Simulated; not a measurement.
# BO2CH2, PBE: a self-consistent calculation at fixed positions

Program: an electronic-structure code (development build), plane waves with its own PAW datasets. The system is an isolated atom, molecule or cluster in a periodic box.

## Input

Lengths are in Å, energies in eV and positions fractional. Keys for the starting density, mixing and convergence are left out.

```yaml
crystal:
  lattice:
    - [12.927809, 0.0, 0.0]
    - [0.0, 10.583653, 0.0]
    - [0.0, 0.0, 10.448701]
  atoms:
    - { symbol: B, position: [0.430106738, 0.516785152, 0.555486658], spin: 0.0 }
    - { symbol: O, position: [0.34429128, 0.589403369, 0.560477232], spin: 0.0 }
    - { symbol: O, position: [0.525035134, 0.43273472, 0.554577482], spin: 0.0 }
    - { symbol: C, position: [0.584020286, 0.470961156, 0.456267562], spin: 1.0 }
    - { symbol: H, position: [0.65570872, 0.410596631, 0.439522768], spin: 0.0 }
    - { symbol: H, position: [0.610148689, 0.568927403, 0.463296351], spin: 0.0 }
kpoints:
  mp_grid: { grid: [1, 1, 1], shift: [0.0, 0.0, 0.0] }
magnetization:
  spin_polarized: true
scf:
  occupations: { method: fermi_dirac }
hamiltonian:
  pseudopotentials: { kind: paw }
  xc: pbe
basis:
  ecutwfc: 420
```

## Result

- Free energy: -1570.3562 eV per cell, -261.7260 eV per atom (its zero depends on the PAW datasets)
- Energy extrapolated to zero smearing: -1570.3562 eV per cell
- Valence electrons: 21
- k-points at the start of the run: 1
- Spin: collinear
- Total spin moment of the cell: about 1.0 μB

Electrons near each atom are the smooth valence density's integral over a sphere (radii in Å: B 1.15, O 0.95, C 1.06, H 0.66). The spheres may overlap, only waves up to 11 Å⁻¹ are summed, and the values aren't ionic charges. The spin moments are the program's own, from other spheres that don't overlap.

| Atom | Electrons | Spin moment, μB |
|---|---|---|
| B 1 | 3.72 | 0.00 |
| O 2 | 5.64 | 0.01 |
| O 3 | 5.90 | 0.09 |
| C 4 | 4.57 | 0.17 |
| H 5 | 0.82 | 0.00 |
| H 6 | 0.88 | 0.01 |

Long-wave Fourier components of the smooth valence density, as its integral over the cell times exp(-iG·r), in electrons:

| h k l | d, Å | Re | Im |
|---|---|---|---|
| 1 0 0 | 12.928 | -16.2 | -1.99 |
| 0 1 0 | 10.584 | -18.4 | 0.31 |
| 0 0 1 | 10.449 | -19.0 | 3.50 |
| 1 1 0 | 8.189 | 18.0 | 2.33 |
| 1 -1 0 | 8.189 | 10.7 | 0.50 |
| 1 0 1 | 8.126 | 17.5 | -0.94 |
| 1 0 -1 | 8.126 | 11.9 | 4.36 |
| 0 1 1 | 7.436 | 15.9 | -3.19 |
| 0 1 -1 | 7.436 | 17.4 | 2.70 |
| 2 0 0 | 6.464 | 6.14 | 0.59 |
| 1 1 1 | 6.446 | -18.6 | 1.16 |
| 1 1 -1 | 6.446 | -14.0 | -5.26 |
| 1 -1 1 | 6.446 | -12.2 | 0.97 |
| 1 -1 -1 | 6.446 | -7.23 | -1.64 |

This state isn't known to be the ground state.
